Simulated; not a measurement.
# TbS2Rb, PBE with spin-orbit coupling: a self-consistent calculation at fixed positions

Program: an electronic-structure code (development build), plane waves with its own PAW datasets. The cell is strained, with displaced atoms. It was generated, and needn't be a real material.

## Input

Lengths are in Å, energies in eV and positions fractional. Keys for the starting density, mixing and convergence are left out.

```yaml
crystal:
  lattice:
    - [2.010676, 3.448922, 0.054808]
    - [-2.048476, 3.470745, 0.039008]
    - [-2.006349, 1.265409, 7.650234]
  atoms:
    - { symbol: Tb, position: [0.565773, 0.979077, 0.50549], spin: 6, spin_axis: [0.5036, 0.86383, 0.01373] }
    - { symbol: S, position: [0.231957, 0.512815, 0.653232] }
    - { symbol: S, position: [0.671449, 0.482655, 0.283565] }
    - { symbol: Rb, position: [0.042653, 0.924389, 0.000299] }
kpoints:
  mp_grid: { grid: [5, 5, 3], shift: [0.0, 0.0, 0.0] }
magnetization:
  noncollinear: true
  spin_orbit: true
scf:
  occupations: { method: fermi_dirac, width: 0.0114 }
hamiltonian:
  pseudopotentials: { kind: paw_fr }
  xc: pbe
basis:
  ecutwfc: 420
```

## Result

- Free energy: -15033.1502 eV per cell, -3758.2875 eV per atom (its zero depends on the PAW datasets)
- Energy extrapolated to zero smearing: -15033.1502 eV per cell
- Valence electrons: 40
- k-points at the start of the run: 75
- Spin: spinor wavefunctions
- Total spin moment of the cell: about (5.3, -2.1, 1.7) μB

Electrons near each atom are the smooth valence density's integral over a sphere (radii in Å: Tb 1.40, S 1.32, Rb 1.40). The spheres may overlap, only waves up to 11 Å⁻¹ are summed, and the values aren't ionic charges. The spin moments are the program's own, under a smooth weight round each atom that overlaps its neighbours', so an atom can show some of a neighbour's spin and they needn't add up to the total.

| Atom | Electrons | Spin moment (x, y, z), μB |
|---|---|---|
| Tb 1 | 16.91 | 4.98, -2.03, 1.58 |
| S 2 | 5.54 | 0.04, -0.01, 0.01 |
| S 3 | 5.41 | 0.03, -0.01, 0.01 |
| Rb 4 | 7.50 | 0.00, 0.00, 0.00 |

Long-wave Fourier components of the smooth valence density, as its integral over the cell times exp(-iG·r), in electrons:

| h k l | d, Å | Re | Im |
|---|---|---|---|
| 0 0 1 | 7.640 | -13.7 | -0.35 |
| 0 0 2 | 3.820 | 14.0 | -2.95 |
| 0 1 1 | 3.481 | -6.22 | 1.48 |
| 1 0 0 | 3.455 | -8.07 | 3.44 |
| 1 1 0 | 3.407 | -5.56 | 5.12 |
| 0 1 0 | 3.357 | 10.2 | 3.69 |
| 1 1 1 | 3.336 | 10.9 | -6.08 |
| 1 0 -1 | 3.315 | 10.8 | -6.40 |
| 0 1 2 | 3.007 | 19.0 | 4.30 |
| 1 0 1 | 3.004 | 19.1 | -3.50 |
| 1 1 -1 | 2.927 | 18.9 | -1.46 |
| 1 1 2 | 2.797 | -4.75 | 6.17 |
| 0 1 -1 | 2.782 | -5.11 | -0.48 |
| 1 0 -2 | 2.747 | -2.75 | 2.33 |

This state isn't known to be the ground state. An open f shell has many self-consistent states, and a run often ends in a higher one.
